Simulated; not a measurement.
# Cs2S4Ag5, a composed functional: a self-consistent calculation at fixed positions

Program: an electronic-structure code (development build), plane waves with its own PAW datasets. The cell is a crystal's, with a point defect. It was generated, and needn't be a real material.

## Input

Lengths are in Å, energies in eV and positions fractional. Keys for the starting density, mixing and convergence are left out.

```yaml
crystal:
  lattice:
    - [0.00154, 4.39059, -0.120788]
    - [8.174345, -2.192416, 0.07429]
    - [3.532579, 0.232104, -8.532224]
  atoms:
    - { symbol: Cs, position: [0.124834, 0.29121, 0.949353] }
    - { symbol: Cs, position: [0.812531, 0.736725, 0.049088] }
    - { symbol: S, position: [0.166919, 0.383657, 0.337475] }
    - { symbol: S, position: [0.747605, 0.592387, 0.679722] }
    - { symbol: Ag, position: [0.616055, 0.218217, 0.349931] }
    - { symbol: Ag, position: [0.433925, 0.79651, 0.656061] }
    - { symbol: Ag, position: [0.692138, 0.369349, 0.577538] }
    - { symbol: Ag, position: [0.316395, 0.632371, 0.421813] }
    - { symbol: Ag, position: [0.070989, 0.132351, 0.601458] }
    - { symbol: S, position: [0.575551, 0.074302, 0.764238] }
    - { symbol: S, position: [0.496642, 0.967986, 0.237246] }
kpoints:
  mp_grid: { grid: [4, 3, 2], shift: [0.5, 0.0, 0.5] }
magnetization:
  spin_polarized: false
scf:
  occupations: { method: fermi_dirac }
  lower_state_search: "off"
hamiltonian:
  pseudopotentials: { kind: paw }
  xc: { exchange: rpbe, correlation: pbe }
basis:
  ecutwfc: 420
```

## Result

- Free energy: -52978.7581 eV per cell, -4816.2507 eV per atom (its zero depends on the PAW datasets)
- Energy extrapolated to zero smearing: -52978.6731 eV per cell
- Valence electrons: 137
- k-points at the start of the run: 12
- Spin: not polarised

Electrons near each atom are the smooth valence density's integral over a sphere (radii in Å: Cs 1.40, S 1.32, Ag 1.40). The spheres may overlap, only waves up to 11 Å⁻¹ are summed, and the values aren't ionic charges.

| Atom | Electrons |
|---|---|
| Cs 1 | 6.71 |
| Cs 2 | 6.70 |
| S 3 | 5.35 |
| S 4 | 5.31 |
| Ag 5 | 18.03 |
| Ag 6 | 17.92 |
| Ag 7 | 18.20 |
| Ag 8 | 17.98 |
| Ag 9 | 18.08 |
| S 10 | 5.34 |
| S 11 | 5.14 |

Long-wave Fourier components of the smooth valence density, as its integral over the cell times exp(-iG·r), in electrons:

| h k l | d, Å | Re | Im |
|---|---|---|---|
| 0 0 1 | 8.529 | -56.4 | 11.3 |
| 0 1 0 | 7.558 | -4.21 | -15.0 |
| 0 1 1 | 7.175 | 3.27 | 18.4 |
| 0 1 -1 | 4.817 | 14.1 | 4.31 |
| 0 1 2 | 4.525 | -7.84 | -15.2 |
| 0 0 2 | 4.264 | 6.36 | -13.5 |
| 1 -1 0 | 4.235 | -18.8 | 11.9 |
| 1 0 0 | 4.189 | -23.4 | 1.14 |
| 0 2 1 | 4.079 | 3.12 | 11.6 |
| 1 0 1 | 4.020 | 14.6 | 8.86 |
| 1 -1 -1 | 3.878 | 18.7 | -14.6 |
| 0 2 0 | 3.779 | -29.8 | -11.8 |
| 1 -1 1 | 3.714 | 13.2 | 5.45 |
| 0 2 2 | 3.587 | 10.4 | -3.45 |

This state isn't known to be the ground state.
